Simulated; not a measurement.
# Ga4S4, PBE: a self-consistent calculation at fixed positions

Program: an electronic-structure code (development build), plane waves with its own PAW datasets. The cell is strained, with displaced atoms. It was generated, and needn't be a real material.

## Input

Lengths are in Å, energies in eV and positions fractional. Keys for the starting density, mixing and convergence are left out.

```yaml
crystal:
  lattice:
    - [1.809201, 3.060115, -0.025808]
    - [-1.761474, 3.032559, 0.022955]
    - [-0.210831, -0.007121, 15.341947]
  atoms:
    - { symbol: Ga, position: [0.34287, 0.348388, 0.159454] }
    - { symbol: Ga, position: [0.622287, 0.674275, 0.659907] }
    - { symbol: Ga, position: [0.345852, 0.333826, 0.317334] }
    - { symbol: Ga, position: [0.622447, 0.719371, 0.823421] }
    - { symbol: S, position: [0.357892, 0.339854, 0.600333] }
    - { symbol: S, position: [0.612255, 0.758735, 0.109628] }
    - { symbol: S, position: [0.303064, 0.334392, 0.90538] }
    - { symbol: S, position: [0.675822, 0.644076, 0.393422] }
kpoints:
  mp_grid: { grid: [6, 6, 2], shift: [0.0, 0.0, 0.0] }
magnetization:
  spin_polarized: false
scf:
  occupations: { method: fermi_dirac }
  lower_state_search: "off"
hamiltonian:
  pseudopotentials: { kind: paw }
  xc: pbe
basis:
  ecutwfc: 420
```

## Result

- Free energy: -18743.5681 eV per cell, -2342.9460 eV per atom (its zero depends on the PAW datasets)
- Energy extrapolated to zero smearing: -18743.5677 eV per cell
- Valence electrons: 76
- k-points at the start of the run: 40
- Spin: not polarised

Electrons near each atom are the smooth valence density's integral over a sphere (radii in Å: Ga 1.40, S 1.32). The spheres may overlap, only waves up to 11 Å⁻¹ are summed, and the values aren't ionic charges.

| Atom | Electrons |
|---|---|
| Ga 1 | 12.74 |
| Ga 2 | 12.53 |
| Ga 3 | 12.25 |
| Ga 4 | 12.11 |
| S 5 | 5.60 |
| S 6 | 5.71 |
| S 7 | 5.33 |
| S 8 | 5.39 |

Long-wave Fourier components of the smooth valence density, as its integral over the cell times exp(-iG·r), in electrons:

| h k l | d, Å | Re | Im |
|---|---|---|---|
| 0 0 1 | 15.338 | 0.52 | -0.81 |
| 0 0 2 | 7.669 | -19.7 | -3.25 |
| 0 0 3 | 5.112 | -0.05 | 1.82 |
| 0 0 4 | 3.834 | -28.9 | -3.53 |
| 1 0 0 | 3.101 | -29.8 | -2.99 |
| 0 0 5 | 3.067 | -1.06 | 0.37 |
| 0 1 0 | 3.059 | -20.4 | 2.00 |
| 1 0 -1 | 3.054 | 19.1 | -0.67 |
| 1 1 0 | 3.046 | -20.7 | 0.59 |
| 1 0 1 | 3.025 | -19.0 | -4.39 |
| 0 1 1 | 3.013 | -20.6 | 2.12 |
| 1 1 -1 | 2.988 | -25.6 | 2.34 |
| 1 1 1 | 2.987 | 21.1 | 2.50 |
| 0 1 -1 | 2.987 | 24.5 | -3.58 |

This state isn't known to be the ground state.
